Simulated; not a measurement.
# La2Sn2Cd2, a composed functional: a self-consistent calculation at fixed positions

Program: an electronic-structure code (development build), plane waves with its own PAW datasets. The cell is a known structure type with other elements put in, at an estimated volume, with no exact symmetry. It was generated, and needn't be a real material.

## Input

Lengths are in Å, energies in eV and positions fractional. Keys for the starting density, mixing and convergence are left out.

```yaml
crystal:
  lattice:
    - [-0.00394136, 4.6338269, 0.00478637]
    - [4.63586599, -0.00394136, -0.00248976]
    - [2.32021955, 2.30675876, -7.92177643]
  atoms:
    - { symbol: La, position: [0.95395, 0.919975, 0.042175] }
    - { symbol: La, position: [0.744909, 0.281334, 0.478579] }
    - { symbol: Sn, position: [0.418386, 0.348535, 0.205431] }
    - { symbol: Sn, position: [0.146946, 0.672499, 0.676351] }
    - { symbol: Cd, position: [0.571548, 0.645642, 0.86227] }
    - { symbol: Cd, position: [0.332373, 0.789094, 0.339684] }
kpoints:
  mp_grid: { grid: [4, 4, 3], shift: [0.0, 0.0, 0.0] }
magnetization:
  spin_polarized: false
scf:
  occupations: { method: fermi_dirac }
  lower_state_search: "off"
hamiltonian:
  pseudopotentials: { kind: paw }
  xc: { exchange: r2scan, correlation: pbesol }
basis:
  ecutwfc: 500
```

## Result

- Free energy: -41201.7370 eV per cell, -6866.9562 eV per atom (its zero depends on the PAW datasets)
- Energy extrapolated to zero smearing: -41201.6779 eV per cell
- Valence electrons: 90
- k-points at the start of the run: 26
- Spin: not polarised

Electrons near each atom are the smooth valence density's integral over a sphere (radii in Å: La 1.40, Sn 1.40, Cd 1.40). The spheres may overlap, only waves up to 11 Å⁻¹ are summed, and the values aren't ionic charges.

| Atom | Electrons |
|---|---|
| La 1 | 8.15 |
| La 2 | 8.17 |
| Sn 3 | 12.59 |
| Sn 4 | 12.37 |
| Cd 5 | 18.90 |
| Cd 6 | 19.13 |

Long-wave Fourier components of the smooth valence density, as its integral over the cell times exp(-iG·r), in electrons:

| h k l | d, Å | Re | Im |
|---|---|---|---|
| 0 0 1 | 7.923 | -0.29 | -6.09 |
| 0 1 1 | 4.451 | -14.6 | -8.09 |
| 1 0 0 | 4.450 | -19.7 | -12.5 |
| 0 1 0 | 4.448 | -12.8 | 26.5 |
| 1 0 1 | 4.445 | -18.0 | 18.7 |
| 0 0 2 | 3.962 | -13.3 | 15.0 |
| 1 0 -1 | 3.487 | 7.61 | 1.95 |
| 0 1 2 | 3.486 | -9.71 | -10.9 |
| 0 1 -1 | 3.482 | 9.17 | 10.9 |
| 1 0 2 | 3.480 | 8.90 | -3.64 |
| 1 -1 0 | 3.280 | -1.65 | 3.11 |
| 1 1 1 | 3.275 | -2.04 | -6.60 |
| 1 -1 -1 | 3.033 | 32.3 | -3.59 |
| 1 -1 1 | 3.028 | 24.0 | 6.97 |

This state isn't known to be the ground state.
